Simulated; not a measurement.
# Ce2Os4, a composed functional: a self-consistent calculation at fixed positions

Program: an electronic-structure code (development build), plane waves with its own PAW datasets. The cell is strained, with displaced atoms. It was generated, and needn't be a real material.

## Input

Lengths are in Å, energies in eV and positions fractional. Keys for the starting density, mixing and convergence are left out.

```yaml
crystal:
  lattice:
    - [-0.031173, 3.797682, 3.842446]
    - [3.773178, 0.023998, 3.787275]
    - [3.806924, 3.776256, -0.009747]
  atoms:
    - { symbol: Ce, position: [0.994395, 0.999546, 0.018493] }
    - { symbol: Ce, position: [0.293066, 0.245071, 0.236392] }
    - { symbol: Os, position: [0.640802, 0.611846, 0.620537] }
    - { symbol: Os, position: [0.143959, 0.632356, 0.597992] }
    - { symbol: Os, position: [0.611189, 0.595046, 0.157891] }
    - { symbol: Os, position: [0.599896, 0.129984, 0.627394] }
kpoints:
  mp_grid: { grid: [4, 4, 4], shift: [0.0, 0.5, 0.0] }
magnetization:
  spin_polarized: false
scf:
  occupations: { method: fermi_dirac, width: 0.0176 }
  lower_state_search: standard
hamiltonian:
  pseudopotentials: { kind: paw }
  xc: { exchange: r2scan, correlation: pbe }
basis:
  ecutwfc: 500
```

## Result

- Free energy: -58760.4263 eV per cell, -9793.4044 eV per atom (its zero depends on the PAW datasets)
- Energy extrapolated to zero smearing: -58760.4244 eV per cell
- Valence electrons: 88
- k-points at the start of the run: 32
- Spin: not polarised

Electrons near each atom are the smooth valence density's integral over a sphere (radii in Å: Ce 1.40, Os 1.40). The spheres may overlap, only waves up to 11 Å⁻¹ are summed, and the values aren't ionic charges.

| Atom | Electrons |
|---|---|
| Ce 1 | 9.48 |
| Ce 2 | 9.53 |
| Os 3 | 15.04 |
| Os 4 | 15.08 |
| Os 5 | 15.15 |
| Os 6 | 15.11 |

Long-wave Fourier components of the smooth valence density, as the integral over the cell of the density times exp(-iG·r), in electrons:

| h k l | d, Å | Re | Im |
|---|---|---|---|
| 1 0 0 | 4.429 | -14.0 | 7.92 |
| 0 0 1 | 4.396 | -12.6 | 5.66 |
| 1 1 1 | 4.381 | -7.06 | -11.8 |
| 0 1 0 | 4.345 | -11.5 | 7.39 |
| 1 1 0 | 3.819 | 3.47 | 1.97 |
| 0 1 1 | 3.805 | 3.34 | -1.34 |
| 1 0 1 | 3.775 | 1.64 | 0.71 |
| 1 0 -1 | 2.719 | 7.50 | -0.43 |
| 2 1 1 | 2.701 | 6.53 | 3.40 |
| 1 1 2 | 2.681 | 6.89 | 2.03 |
| 1 -1 0 | 2.679 | 6.87 | -4.15 |
| 1 2 1 | 2.673 | 6.75 | -0.41 |
| 0 1 -1 | 2.669 | 7.38 | -4.03 |
| 2 1 0 | 2.318 | 14.1 | 9.82 |

This state isn't known to be the ground state. Spin polarisation was switched off, and a magnetic state may lie much lower.
